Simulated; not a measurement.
# Eu2O2Cl2, revPBE with spin-orbit coupling: a self-consistent calculation at fixed positions

Program: an electronic-structure code (development build), plane waves with its own PAW datasets. The cell is a known structure type with other elements put in, at an estimated volume. It was generated, and needn't be a real material.

## Input

Lengths are in Å, energies in eV and positions fractional. Keys for the starting density, mixing and convergence are left out.

```yaml
crystal:
  lattice:
    - [3.856323, 0.0, 0.0]
    - [0.0, 3.856323, 0.0]
    - [0.0, 0.0, 7.876766]
  atoms:
    - { symbol: Eu, position: [0.0, 0.5, 0.145], spin: 7, spin_axis: [0.0, 0.0, 1.0] }
    - { symbol: Eu, position: [0.5, 0.0, 0.855], spin: 7, spin_axis: [0.0, 0.0, 1.0] }
    - { symbol: O, position: [0.0, 0.0, 0.0] }
    - { symbol: O, position: [0.5, 0.5, 0.0] }
    - { symbol: Cl, position: [0.0, 0.5, 0.66] }
    - { symbol: Cl, position: [0.5, 0.0, 0.34] }
kpoints:
  mp_grid: { grid: [5, 5, 3], shift: [0.0, 0.0, 0.0] }
magnetization:
  noncollinear: true
  spin_orbit: true
scf:
  occupations: { method: fermi_dirac }
hamiltonian:
  pseudopotentials: { kind: paw_fr }
  xc: revpbe
basis:
  ecutwfc: 420
```

## Result

- Free energy: -20879.0470 eV per cell, -3479.8412 eV per atom (its zero depends on the PAW datasets)
- Energy extrapolated to zero smearing: -20878.9030 eV per cell
- Valence electrons: 60
- k-points at the start of the run: 12
- Spin: spinor wavefunctions
- Total spin moment of the cell: about (0.0, 0.0, 11.9) μB

Electrons near each atom are the smooth valence density's integral over a sphere (radii in Å: Eu 1.40, O 0.95, Cl 1.28). The spheres may overlap, only waves up to 11 Å⁻¹ are summed, and the values aren't ionic charges. The spin moments are the program's own, under a smooth weight round each atom that overlaps its neighbours', so an atom can show some of a neighbour's spin and they needn't add up to the total.

| Atom | Electrons | Spin moment (x, y, z), μB |
|---|---|---|
| Eu 1 | 14.85 | 0.00, 0.00, 5.81 |
| Eu 2 | 14.85 | 0.00, 0.00, 5.81 |
| O 3 | 5.76 | 0.00, 0.00, 0.11 |
| O 4 | 5.76 | 0.00, 0.00, 0.11 |
| Cl 5 | 6.22 | 0.00, 0.00, -0.03 |
| Cl 6 | 6.22 | 0.00, 0.00, -0.03 |

Long-wave Fourier components of the smooth valence density, as its integral over the cell times exp(-iG·r), in electrons:

| h k l | d, Å | Re | Im |
|---|---|---|---|
| 0 0 1 | 7.877 | 23.4 | 0.00 |
| 0 0 2 | 3.938 | 0.57 | 0.00 |
| 0 1 1 | 3.463 | 0.00 | 9.77 |
| 0 1 -1 | 3.463 | 0.00 | -9.77 |
| 1 0 1 | 3.463 | 0.00 | -9.77 |
| 1 0 -1 | 3.463 | 0.00 | 9.77 |
| 0 1 2 | 2.755 | 0.00 | 22.9 |
| 0 1 -2 | 2.755 | 0.00 | -22.9 |
| 1 0 2 | 2.755 | 0.00 | -22.9 |
| 1 0 -2 | 2.755 | 0.00 | 22.9 |
| 1 1 0 | 2.727 | -15.1 | 0.00 |
| 1 -1 0 | 2.727 | -15.1 | 0.00 |
| 0 0 3 | 2.626 | -1.80 | 0.00 |
| 1 1 1 | 2.577 | 0.86 | 0.00 |

This state isn't known to be the ground state.
